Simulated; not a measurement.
# TaF7Zn2, r2SCAN: a self-consistent calculation at fixed positions

Program: an electronic-structure code (development build), plane waves with its own PAW datasets. The cell is a stack of two films. It was generated, and needn't be a real material.

## Input

Lengths are in Å, energies in eV and positions fractional. Keys for the starting density, mixing and convergence are left out.

```yaml
crystal:
  lattice:
    - [3.516389, -0.005449, 0.015409]
    - [-0.006665, 4.285101, -0.023498]
    - [0.038853, -0.048436, 8.807622]
  atoms:
    - { symbol: Ta, position: [0.465653, 0.749288, 0.109446] }
    - { symbol: F, position: [0.963874, 0.733166, 0.098108] }
    - { symbol: F, position: [0.518362, 0.248004, 0.108911] }
    - { symbol: F, position: [0.4861, 0.735064, 0.34254] }
    - { symbol: Zn, position: [0.375328, 0.041076, 0.769007] }
    - { symbol: Zn, position: [0.885977, 0.632064, 0.501891] }
    - { symbol: F, position: [0.397292, 0.416593, 0.925497] }
    - { symbol: F, position: [0.869674, 0.264512, 0.670222] }
    - { symbol: F, position: [0.359934, 0.780834, 0.601473] }
    - { symbol: F, position: [0.834257, 0.888702, 0.867323] }
kpoints:
  mp_grid: { grid: [5, 4, 2], shift: [0.5, 0.5, 0.0] }
magnetization:
  spin_polarized: false
scf:
  occupations: { method: gaussian, width: 0.0899 }
  lower_state_search: "off"
hamiltonian:
  pseudopotentials: { kind: paw }
  xc: r2scan
basis:
  ecutwfc: 500
```

## Result

- Free energy: -22263.5919 eV per cell, -2226.3592 eV per atom (its zero depends on the PAW datasets)
- Energy extrapolated to zero smearing: -22263.5872 eV per cell
- Valence electrons: 86
- k-points at the start of the run: 20
- Spin: not polarised

Electrons near each atom are the smooth valence density's integral over a sphere (radii in Å: Ta 1.40, F 0.96, Zn 1.40). The spheres may overlap, only waves up to 11 Å⁻¹ are summed, and the values aren't ionic charges.

| Atom | Electrons |
|---|---|
| Ta 1 | 12.18 |
| F 2 | 7.09 |
| F 3 | 6.79 |
| F 4 | 6.75 |
| Zn 5 | 11.55 |
| Zn 6 | 11.08 |
| F 7 | 6.77 |
| F 8 | 6.71 |
| F 9 | 6.79 |
| F 10 | 6.75 |

Long-wave Fourier components of the smooth valence density, as its integral over the cell times exp(-iG·r), in electrons:

| h k l | d, Å | Re | Im |
|---|---|---|---|
| 0 0 1 | 8.807 | 8.08 | 8.34 |
| 0 0 2 | 4.404 | 4.38 | -12.8 |
| 0 1 0 | 4.285 | 1.54 | 20.2 |
| 0 1 -1 | 3.870 | -7.45 | -16.9 |
| 0 1 1 | 3.837 | 17.2 | 4.93 |
| 1 0 0 | 3.516 | -14.3 | 0.80 |
| 1 0 1 | 3.276 | -7.84 | 0.85 |
| 1 0 -1 | 3.256 | -13.1 | -8.82 |
| 0 1 -2 | 3.088 | -17.4 | 8.92 |
| 0 1 2 | 3.054 | -15.2 | 12.5 |
| 0 0 3 | 2.936 | -9.13 | -10.6 |
| 1 0 2 | 2.760 | 7.31 | 4.76 |
| 1 0 -2 | 2.736 | 7.84 | 6.49 |
| 1 -1 0 | 2.722 | -4.10 | -6.26 |

This state isn't known to be the ground state.
